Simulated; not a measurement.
# La6Br6Ga2, PBE: a self-consistent calculation at fixed positions

Program: an electronic-structure code (development build), plane waves with its own PAW datasets. The cell is a slab in vacuum. It was generated, and needn't be a real material.

## Input

Lengths are in Å, energies in eV and positions fractional. Keys for the starting density, mixing and convergence are left out.

```yaml
crystal:
  lattice:
    - [6.008416, 0.0, 0.0]
    - [-0.067959, -6.015561, 0.0]
    - [0.0, 0.0, 22.013489]
  atoms:
    - { symbol: La, position: [0.466318, 0.502233, 0.074027] }
    - { symbol: La, position: [0.494765, 0.503216, 0.339025] }
    - { symbol: La, position: [0.978414, 0.515179, 0.212626] }
    - { symbol: La, position: [0.047016, 0.463681, 0.488187] }
    - { symbol: La, position: [0.540313, 0.996466, 0.198973] }
    - { symbol: La, position: [0.493852, 0.01852, 0.475096] }
    - { symbol: Br, position: [0.519598, 0.995347, 0.07169] }
    - { symbol: Br, position: [0.497281, 0.976388, 0.343528] }
    - { symbol: Br, position: [0.005883, 0.472379, 0.066943] }
    - { symbol: Br, position: [0.006724, 0.516093, 0.344551] }
    - { symbol: Br, position: [0.000668, 0.012675, 0.211076] }
    - { symbol: Br, position: [0.045207, 0.988267, 0.47705] }
    - { symbol: Ga, position: [0.507174, 0.474362, 0.210438] }
    - { symbol: Ga, position: [0.515022, 0.517198, 0.480918] }
kpoints:
  mp_grid: { grid: [3, 3, 1], shift: [0.5, 0.5, 0.0] }
magnetization:
  spin_polarized: false
scf:
  occupations: { method: fermi_dirac }
  lower_state_search: "off"
hamiltonian:
  pseudopotentials: { kind: paw }
  xc: pbe
basis:
  ecutwfc: 420
```

## Result

- Free energy: -61781.7508 eV per cell, -4412.9822 eV per atom (its zero depends on the PAW datasets)
- Energy extrapolated to zero smearing: -61781.6100 eV per cell
- Valence electrons: 134
- k-points at the start of the run: 5
- Spin: not polarised

Electrons near each atom are the smooth valence density's integral over a sphere (radii in Å: La 1.40, Br 1.40, Ga 1.40). The spheres may overlap, only waves up to 11 Å⁻¹ are summed, and the values aren't ionic charges.

| Atom | Electrons |
|---|---|
| La 1 | 8.24 |
| La 2 | 8.27 |
| La 3 | 8.26 |
| La 4 | 8.25 |
| La 5 | 8.29 |
| La 6 | 8.29 |
| Br 7 | 6.18 |
| Br 8 | 6.18 |
| Br 9 | 6.14 |
| Br 10 | 6.18 |
| Br 11 | 6.20 |
| Br 12 | 6.22 |
| Ga 13 | 12.25 |
| Ga 14 | 12.07 |

Long-wave Fourier components of the smooth valence density, as its integral over the cell times exp(-iG·r), in electrons:

| h k l | d, Å | Re | Im |
|---|---|---|---|
| 0 0 1 | 22.014 | -21.5 | -76.1 |
| 0 0 2 | 11.007 | 9.15 | -7.16 |
| 0 0 3 | 7.338 | -34.0 | -11.5 |
| 0 1 0 | 6.016 | -28.6 | -1.63 |
| 1 0 0 | 6.008 | -29.2 | -1.29 |
| 0 1 1 | 5.803 | 2.18 | 15.6 |
| 0 1 -1 | 5.803 | 3.00 | -17.1 |
| 1 0 1 | 5.796 | 4.28 | 20.9 |
| 1 0 -1 | 5.796 | 0.04 | -14.2 |
| 0 0 4 | 5.503 | 28.2 | 11.7 |
| 0 1 2 | 5.279 | -3.86 | 0.09 |
| 0 1 -2 | 5.279 | 0.79 | -1.66 |
| 1 0 2 | 5.274 | -0.29 | -5.26 |
| 1 0 -2 | 5.274 | -4.43 | -7.16 |

This state isn't known to be the ground state.
